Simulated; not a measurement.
# Co3TbGa2, PBE: a self-consistent calculation at fixed positions

Program: an electronic-structure code (development build), plane waves with its own PAW datasets. The cell is strained, with displaced atoms. It was generated, and needn't be a real material.

## Input

Lengths are in Å, energies in eV and positions fractional. Keys for the starting density, mixing and convergence are left out.

```yaml
crystal:
  lattice:
    - [4.505335, 7.885343, 0.03108]
    - [-4.467325, 7.863398, 0.097462]
    - [-0.030604, 0.034214, 4.166247]
  atoms:
    - { symbol: Co, position: [0.482736, 0.500117, 0.503758], spin: 3.0 }
    - { symbol: Co, position: [0.520423, 0.008546, 0.4386], spin: 3.0 }
    - { symbol: Co, position: [0.998334, 0.499298, 0.490554], spin: 3.0 }
    - { symbol: Tb, position: [0.990553, 0.008622, 0.99375], spin: 6.0 }
    - { symbol: Ga, position: [0.318957, 0.333752, 0.040212] }
    - { symbol: Ga, position: [0.657451, 0.668133, 0.972098] }
kpoints:
  mp_grid: { grid: [3, 3, 4], shift: [0.5, 0.5, 0.0] }
magnetization:
  spin_polarized: true
scf:
  occupations: { method: methfessel_paxton, width: 0.1392 }
hamiltonian:
  pseudopotentials: { kind: paw }
  xc: pbe
basis:
  ecutwfc: 420
```

## Result

- Free energy: -32874.9066 eV per cell, -5479.1511 eV per atom (its zero depends on the PAW datasets)
- Energy extrapolated to zero smearing: -32874.9044 eV per cell
- Valence electrons: 96
- k-points at the start of the run: 19
- Spin: collinear
- Total spin moment of the cell: about 11.9 μB

Electrons near each atom are the smooth valence density's integral over a sphere (radii in Å: Co 1.39, Tb 1.40, Ga 1.40). The spheres may overlap, only waves up to 11 Å⁻¹ are summed, and the values aren't ionic charges. The spin moments are the program's own, from other spheres that don't overlap.

| Atom | Electrons | Spin moment, μB |
|---|---|---|
| Co 1 | 15.73 | 2.22 |
| Co 2 | 15.75 | 2.18 |
| Co 3 | 15.74 | 2.19 |
| Tb 4 | 16.58 | 5.39 |
| Ga 5 | 11.52 | -0.06 |
| Ga 6 | 11.47 | -0.07 |

Long-wave Fourier components of the smooth valence density, as its integral over the cell times exp(-iG·r), in electrons:

| h k l | d, Å | Re | Im |
|---|---|---|---|
| 1 1 0 | 7.873 | -11.4 | 3.67 |
| 1 0 0 | 7.812 | -10.6 | 0.63 |
| 0 1 0 | 7.779 | -11.2 | -1.79 |
| 2 1 0 | 4.541 | 20.9 | -3.98 |
| 1 2 0 | 4.521 | 21.9 | 2.78 |
| 1 -1 0 | 4.486 | 21.2 | 5.97 |
| 0 0 1 | 4.165 | -7.51 | -6.18 |
| 2 2 0 | 3.937 | 45.1 | -2.73 |
| 2 0 0 | 3.906 | 44.1 | -0.21 |
| 0 2 0 | 3.889 | 45.1 | -2.75 |
| 1 1 1 | 3.707 | 20.0 | 3.08 |
| 0 1 1 | 3.704 | 14.1 | -3.55 |
| 1 0 -1 | 3.683 | 19.1 | -4.66 |
| 1 0 1 | 3.668 | 13.0 | 4.51 |

This state isn't known to be the ground state. An open f shell has many self-consistent states, and a run often ends in a higher one.
